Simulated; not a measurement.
# Cu4NiSi2Se7, r2SCAN: a self-consistent calculation at fixed positions

Program: an electronic-structure code (development build), plane waves with its own PAW datasets. The cell is a known structure type with other elements put in, at an estimated volume. It was generated, and needn't be a real material.

## Input

Lengths are in Å, energies in eV and positions fractional. Keys for the starting density, mixing and convergence are left out.

```yaml
crystal:
  lattice:
    - [0.0, 5.539491, 0.0]
    - [6.021707, -2.769745, 0.0]
    - [1.290629, 0.0, -8.414667]
  atoms:
    - { symbol: Cu, position: [0.716, 0.42, 0.8605] }
    - { symbol: Cu, position: [0.296, 0.58, 0.1395] }
    - { symbol: Ni, position: [0.0, 0.0, 0.0] }
    - { symbol: Cu, position: [0.1599, 0.2818, 0.564] }
    - { symbol: Cu, position: [0.8781, 0.7182, 0.436] }
    - { symbol: Si, position: [0.4205, 0.851, 0.7157] }
    - { symbol: Si, position: [0.5695, 0.149, 0.2843] }
    - { symbol: Se, position: [0.0621, 0.5722, 0.6503] }
    - { symbol: Se, position: [0.4899, 0.4278, 0.3497] }
    - { symbol: Se, position: [0.3257, 0.1254, 0.7826] }
    - { symbol: Se, position: [0.2003, 0.8746, 0.2174] }
    - { symbol: Se, position: [0.605, 0.724, 0.9107] }
    - { symbol: Se, position: [0.881, 0.276, 0.0893] }
    - { symbol: Se, position: [0.721, 0.0, 0.5] }
kpoints:
  mp_grid: { grid: [4, 3, 2], shift: [0.0, 0.5, 0.5] }
magnetization:
  spin_polarized: false
scf:
  occupations: { method: gaussian, width: 0.0563 }
  lower_state_search: "off"
hamiltonian:
  pseudopotentials: { kind: paw }
  xc: r2scan
basis:
  ecutwfc: 500
```

## Result

- Free energy: -71999.4728 eV per cell, -5142.8195 eV per atom (its zero depends on the PAW datasets)
- Energy extrapolated to zero smearing: -71999.4646 eV per cell
- Valence electrons: 214
- k-points at the start of the run: 12
- Spin: not polarised

Electrons near each atom are the smooth valence density's integral over a sphere (radii in Å: Cu 1.40, Ni 1.38, Si 1.40, Se 1.40). The spheres may overlap, only waves up to 11 Å⁻¹ are summed, and the values aren't ionic charges.

| Atom | Electrons |
|---|---|
| Cu 1 | 18.64 |
| Cu 2 | 18.64 |
| Ni 3 | 17.59 |
| Cu 4 | 18.66 |
| Cu 5 | 18.66 |
| Si 6 | 3.89 |
| Si 7 | 3.89 |
| Se 8 | 15.33 |
| Se 9 | 15.33 |
| Se 10 | 15.32 |
| Se 11 | 15.32 |
| Se 12 | 15.32 |
| Se 13 | 15.32 |
| Se 14 | 15.33 |

Long-wave Fourier components of the smooth valence density, as its integral over the cell times exp(-iG·r), in electrons:

| h k l | d, Å | Re | Im |
|---|---|---|---|
| 0 0 1 | 8.415 | 4.54 | 0.00 |
| 0 1 0 | 5.952 | -13.8 | 0.00 |
| 0 1 1 | 5.249 | 20.4 | 0.00 |
| 1 0 0 | 5.022 | 18.5 | -2.58 |
| 1 -1 0 | 5.022 | 18.5 | -2.58 |
| 0 1 -1 | 4.545 | -13.3 | 0.00 |
| 1 -1 -1 | 4.439 | -16.1 | 2.34 |
| 1 0 1 | 4.439 | -16.1 | 2.34 |
| 0 0 2 | 4.207 | 21.0 | 0.00 |
| 1 0 -1 | 4.196 | 3.64 | 2.74 |
| 1 -1 1 | 4.196 | 3.64 | 2.74 |
| 0 1 2 | 3.711 | 4.37 | 0.00 |
| 1 0 2 | 3.332 | -19.0 | -0.03 |
| 1 -1 -2 | 3.332 | -19.0 | -0.03 |

This state isn't known to be the ground state.
